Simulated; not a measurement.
# NSiH5, revPBE0: a self-consistent calculation at fixed positions

Program: an electronic-structure code (development build), plane waves with its own PAW datasets. The system is an isolated atom, molecule or cluster in a periodic box.

## Input

Lengths are in Å, energies in eV and positions fractional. Keys for the starting density, mixing and convergence are left out.

```yaml
crystal:
  lattice:
    - [15.032483, 0.0, 0.0]
    - [0.0, 14.450196, 0.0]
    - [0.0, 0.0, 14.350046]
  atoms:
    - { symbol: "N", position: [0.559866622, 0.530795802, 0.444922713] }
    - { symbol: Si, position: [0.464012463, 0.494905738, 0.505123856] }
    - { symbol: H, position: [0.608602999, 0.54179252, 0.489151852] }
    - { symbol: H, position: [0.550810919, 0.592831215, 0.410010455] }
    - { symbol: H, position: [0.391397001, 0.500207741, 0.451903381] }
    - { symbol: H, position: [0.453388547, 0.559941406, 0.589989545] }
    - { symbol: H, position: [0.478599288, 0.407168785, 0.546928624] }
kpoints:
  mp_grid: { grid: [1, 1, 1], shift: [0, 0, 0] }
magnetization:
  spin_polarized: false
scf:
  occupations: { method: gaussian, width: 0.0104 }
hamiltonian:
  pseudopotentials: { kind: paw }
  xc: revpbe0
basis:
  ecutwfc: 420
```

## Result

- Free energy: -1103.7626 eV per cell, -157.6804 eV per atom (its zero depends on the PAW datasets)
- Valence electrons: 14
- k-points at the start of the run: 1
- Spin: not polarised

Electrons near each atom are the smooth valence density's integral over a sphere (radii in Å: N 1.02, Si 1.40, H 0.66). The spheres may overlap, only waves up to 11 Å⁻¹ are summed, and the values aren't ionic charges.

| Atom | Electrons |
|---|---|
| N 1 | 5.42 |
| Si 2 | 4.53 |
| H 3 | 1.03 |
| H 4 | 0.93 |
| H 5 | 0.83 |
| H 6 | 0.71 |
| H 7 | 0.78 |

Long-wave Fourier components of the smooth valence density, as its integral over the cell times exp(-iG·r), in electrons:

| h k l | d, Å | Re | Im |
|---|---|---|---|
| 1 0 0 | 15.033 | -12.7 | 0.84 |
| 0 1 0 | 14.450 | -13.1 | 1.37 |
| 0 0 1 | 14.350 | -12.9 | -1.62 |
| 1 1 0 | 10.418 | 11.2 | -2.01 |
| 1 -1 0 | 10.418 | 12.5 | 0.41 |
| 1 0 1 | 10.380 | 12.5 | 0.61 |
| 1 0 -1 | 10.380 | 10.8 | -2.15 |
| 0 1 1 | 10.182 | 12.6 | 0.39 |
| 0 1 -1 | 10.182 | 11.6 | -2.78 |
| 1 1 1 | 8.430 | -11.6 | 0.66 |
| 1 1 -1 | 8.430 | -9.03 | 2.90 |
| 1 -1 1 | 8.430 | -11.8 | -1.90 |
| 1 -1 -1 | 8.430 | -11.1 | 1.29 |
| 2 0 0 | 7.516 | 9.21 | -1.56 |

This state isn't known to be the ground state.
